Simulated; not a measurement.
# Sc4Si8Rh4, r2SCAN: a self-consistent calculation at fixed positions

Program: an electronic-structure code (development build), plane waves with its own PAW datasets. The cell is disordered. It was generated, and needn't be a real material.

## Input

Lengths are in Å, energies in eV and positions fractional. Keys for the starting density, mixing and convergence are left out.

```yaml
crystal:
  lattice:
    - [6.536652, -0.339341, -0.102857]
    - [0.290918, 6.571745, 0.184185]
    - [0.891979, -0.517152, 5.668066]
  atoms:
    - { symbol: Sc, position: [0.783453, 0.31404, 0.481772] }
    - { symbol: Sc, position: [0.727824, 0.309143, 0.990801] }
    - { symbol: Sc, position: [0.03442, 0.681589, 0.469914] }
    - { symbol: Sc, position: [0.049372, 0.01188, 0.826532] }
    - { symbol: Si, position: [0.221754, 0.75308, 0.062336] }
    - { symbol: Si, position: [0.053092, 0.04075, 0.32608] }
    - { symbol: Si, position: [0.467854, 0.116189, 0.664572] }
    - { symbol: Si, position: [0.403843, 0.421598, 0.59887] }
    - { symbol: Rh, position: [0.742583, 0.901031, 0.210122] }
    - { symbol: Rh, position: [0.483719, 0.602626, 0.248686] }
    - { symbol: Rh, position: [0.385738, 0.771711, 0.665949] }
    - { symbol: Rh, position: [0.37428, 0.083841, 0.076534] }
    - { symbol: Si, position: [0.802767, 0.673013, 0.86799] }
    - { symbol: Si, position: [0.729555, 0.908422, 0.633466] }
    - { symbol: Si, position: [0.199888, 0.340921, 0.336486] }
    - { symbol: Si, position: [0.072276, 0.390636, 0.738969] }
kpoints:
  mp_grid: { grid: [3, 3, 3], shift: [0.0, 0.0, 0.0] }
magnetization:
  spin_polarized: false
scf:
  occupations: { method: fermi_dirac, width: 0.1378 }
  lower_state_search: "off"
hamiltonian:
  pseudopotentials: { kind: paw }
  xc: r2scan
basis:
  ecutwfc: 500
```

## Result

- Free energy: -39336.6452 eV per cell, -2458.5403 eV per atom (its zero depends on the PAW datasets)
- Energy extrapolated to zero smearing: -39336.3645 eV per cell
- Valence electrons: 144
- k-points at the start of the run: 14
- Spin: not polarised

Electrons near each atom are the smooth valence density's integral over a sphere (radii in Å: Sc 1.40, Si 1.40, Rh 1.40). The spheres may overlap, only waves up to 11 Å⁻¹ are summed, and the values aren't ionic charges.

| Atom | Electrons |
|---|---|
| Sc 1 | 9.96 |
| Sc 2 | 9.77 |
| Sc 3 | 10.14 |
| Sc 4 | 9.96 |
| Si 5 | 3.70 |
| Si 6 | 4.01 |
| Si 7 | 4.14 |
| Si 8 | 4.33 |
| Rh 9 | 16.51 |
| Rh 10 | 16.51 |
| Rh 11 | 16.74 |
| Rh 12 | 16.61 |
| Si 13 | 3.76 |
| Si 14 | 4.10 |
| Si 15 | 4.08 |
| Si 16 | 3.88 |

Long-wave Fourier components of the smooth valence density, as its integral over the cell times exp(-iG·r), in electrons:

| h k l | d, Å | Re | Im |
|---|---|---|---|
| 0 1 0 | 6.571 | 13.7 | 14.5 |
| 1 0 0 | 6.478 | -16.8 | 1.85 |
| 0 0 1 | 5.693 | 0.60 | -12.3 |
| 1 0 1 | 4.618 | 4.32 | 12.5 |
| 1 -1 0 | 4.613 | -4.54 | 4.47 |
| 1 1 0 | 4.613 | 13.5 | -9.27 |
| 0 1 -1 | 4.424 | 15.8 | -15.7 |
| 0 1 1 | 4.191 | 20.0 | -10.2 |
| 1 0 -1 | 4.001 | -21.0 | -10.7 |
| 1 -1 1 | 3.860 | 15.8 | -28.3 |
| 1 1 1 | 3.701 | 3.10 | 5.75 |
| 1 1 -1 | 3.477 | -19.7 | -12.5 |
| 1 -1 -1 | 3.361 | 2.50 | 3.88 |
| 0 2 0 | 3.285 | -5.80 | -1.78 |

This state isn't known to be the ground state.
